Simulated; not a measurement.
# V2Te2, PBE with spin-orbit coupling: a self-consistent calculation at fixed positions

Program: an electronic-structure code (development build), plane waves with its own PAW datasets. The cell is a known structure type with other elements put in, at an estimated volume. It was generated, and needn't be a real material.

## Input

Lengths are in Å, energies in eV and positions fractional. Keys for the starting density, mixing and convergence are left out.

```yaml
crystal:
  lattice:
    - [1.918339, 3.322659, 0.0]
    - [-1.918339, 3.322659, 0.0]
    - [0.0, 0.0, 6.405536]
  atoms:
    - { symbol: V, position: [0.0, 0.0, 0.0] }
    - { symbol: V, position: [0.0, 0.0, 0.5] }
    - { symbol: Te, position: [0.33333, 0.33334, 0.25] }
    - { symbol: Te, position: [0.66666, 0.66667, 0.75] }
kpoints:
  mp_grid: { grid: [5, 5, 3], shift: [0.0, 0.0, 0.0] }
magnetization:
  noncollinear: true
  spin_orbit: true
scf:
  occupations: { method: fermi_dirac }
hamiltonian:
  pseudopotentials: { kind: paw_fr }
  xc: pbe
basis:
  ecutwfc: 420
```

## Result

- Free energy: -19790.2913 eV per cell, -4947.5728 eV per atom (its zero depends on the PAW datasets)
- Energy extrapolated to zero smearing: -19790.1740 eV per cell
- Valence electrons: 58
- k-points at the start of the run: 10
- Spin: spinor wavefunctions, with every site's spin moment under 0.01 μB

Electrons near each atom are the smooth valence density's integral over a sphere (radii in Å: V 1.40, Te 1.40). The spheres may overlap, only waves up to 11 Å⁻¹ are summed, and the values aren't ionic charges.

| Atom | Electrons |
|---|---|
| V 1 | 12.14 |
| V 2 | 12.14 |
| Te 3 | 14.31 |
| Te 4 | 14.31 |

Long-wave Fourier components of the smooth valence density, as its integral over the cell times exp(-iG·r), in electrons:

| h k l | d, Å | Re | Im |
|---|---|---|---|
| 1 1 0 | 3.323 | 7.70 | 0.00 |
| 0 1 0 | 3.323 | 7.70 | 0.00 |
| 1 0 0 | 3.323 | 7.70 | 0.00 |
| 0 0 2 | 3.203 | -2.40 | 0.00 |
| 1 1 1 | 2.950 | 16.0 | 0.00 |
| 1 1 -1 | 2.950 | -16.0 | 0.00 |
| 0 1 1 | 2.950 | -16.0 | 0.00 |
| 0 1 -1 | 2.950 | 16.0 | 0.00 |
| 1 0 1 | 2.950 | -16.0 | 0.00 |
| 1 0 -1 | 2.950 | 16.0 | 0.00 |
| 1 1 2 | 2.306 | 20.4 | 0.00 |
| 1 1 -2 | 2.306 | 20.4 | 0.00 |
| 0 1 2 | 2.306 | 20.4 | 0.00 |
| 0 1 -2 | 2.306 | 20.4 | 0.00 |

A later search on this cell and these settings reached a state 116 meV per atom lower, so the state above isn't the ground state.
